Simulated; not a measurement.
# Si4Ir4La2, a composed functional: a self-consistent calculation at fixed positions

Program: an electronic-structure code (development build), plane waves with its own PAW datasets. The cell is strained, with displaced atoms. It was generated, and needn't be a real material.

## Input

Lengths are in Å, energies in eV and positions fractional. Keys for the starting density, mixing and convergence are left out.

```yaml
crystal:
  lattice:
    - [-2.079604, 2.079158, 5.200024]
    - [4.150354, -0.004396, -0.001781]
    - [-0.008793, 8.305714, 0.000849]
  atoms:
    - { symbol: Si, position: [0.725002, 0.34148, 0.329139] }
    - { symbol: Si, position: [0.745532, 0.367305, 0.826179] }
    - { symbol: Si, position: [0.258372, 0.623011, 0.185655] }
    - { symbol: Si, position: [0.258564, 0.661442, 0.692391] }
    - { symbol: Ir, position: [0.495202, 0.265088, 0.622841] }
    - { symbol: Ir, position: [0.508685, 0.228669, 0.126021] }
    - { symbol: Ir, position: [0.500346, 0.718301, 0.87747] }
    - { symbol: Ir, position: [0.479313, 0.745479, 0.37356] }
    - { symbol: La, position: [0.015541, 0.020916, 0.993554] }
    - { symbol: La, position: [0.014813, 0.026815, 0.493372] }
kpoints:
  mp_grid: { grid: [4, 5, 3], shift: [0.0, 0.5, 0.0] }
magnetization:
  spin_polarized: false
scf:
  occupations: { method: fermi_dirac, width: 0.0369 }
  lower_state_search: "off"
hamiltonian:
  pseudopotentials: { kind: paw }
  xc: { exchange: { rpbe: 0.47, slater: 0.53 }, correlation: pbe }
basis:
  ecutwfc: 420
```

## Result

- Free energy: -61727.7973 eV per cell, -6172.7797 eV per atom (its zero depends on the PAW datasets)
- Energy extrapolated to zero smearing: -61727.7883 eV per cell
- Valence electrons: 106
- k-points at the start of the run: 31
- Spin: not polarised

Electrons near each atom are the smooth valence density's integral over a sphere (radii in Å: Si 1.40, Ir 1.40, La 1.40). The spheres may overlap, only waves up to 11 Å⁻¹ are summed, and the values aren't ionic charges.

| Atom | Electrons |
|---|---|
| Si 1 | 3.95 |
| Si 2 | 3.83 |
| Si 3 | 3.94 |
| Si 4 | 3.88 |
| Ir 5 | 16.19 |
| Ir 6 | 16.21 |
| Ir 7 | 16.18 |
| Ir 8 | 16.22 |
| La 9 | 8.25 |
| La 10 | 8.24 |

Long-wave Fourier components of the smooth valence density, as its integral over the cell times exp(-iG·r), in electrons:

| h k l | d, Å | Re | Im |
|---|---|---|---|
| 0 0 1 | 7.713 | 0.13 | -0.42 |
| 1 0 1 | 5.322 | -0.45 | 2.65 |
| 1 0 0 | 5.199 | -41.8 | -2.94 |
| 1 0 2 | 3.857 | 7.78 | 0.42 |
| 0 0 2 | 3.856 | 7.11 | 1.46 |
| 1 -1 0 | 3.856 | 6.49 | 0.59 |
| 0 1 0 | 3.853 | 4.57 | -1.88 |
| 1 0 -1 | 3.719 | 0.42 | 1.22 |
| 1 -1 1 | 3.658 | 0.62 | 5.14 |
| 0 1 1 | 3.651 | 0.07 | -2.71 |
| 0 1 -1 | 3.274 | 0.35 | 3.40 |
| 1 -1 -1 | 3.272 | -0.47 | -4.26 |
| 1 -1 2 | 2.939 | -26.9 | 2.19 |
| 0 1 2 | 2.933 | -27.2 | -3.57 |

This state isn't known to be the ground state.
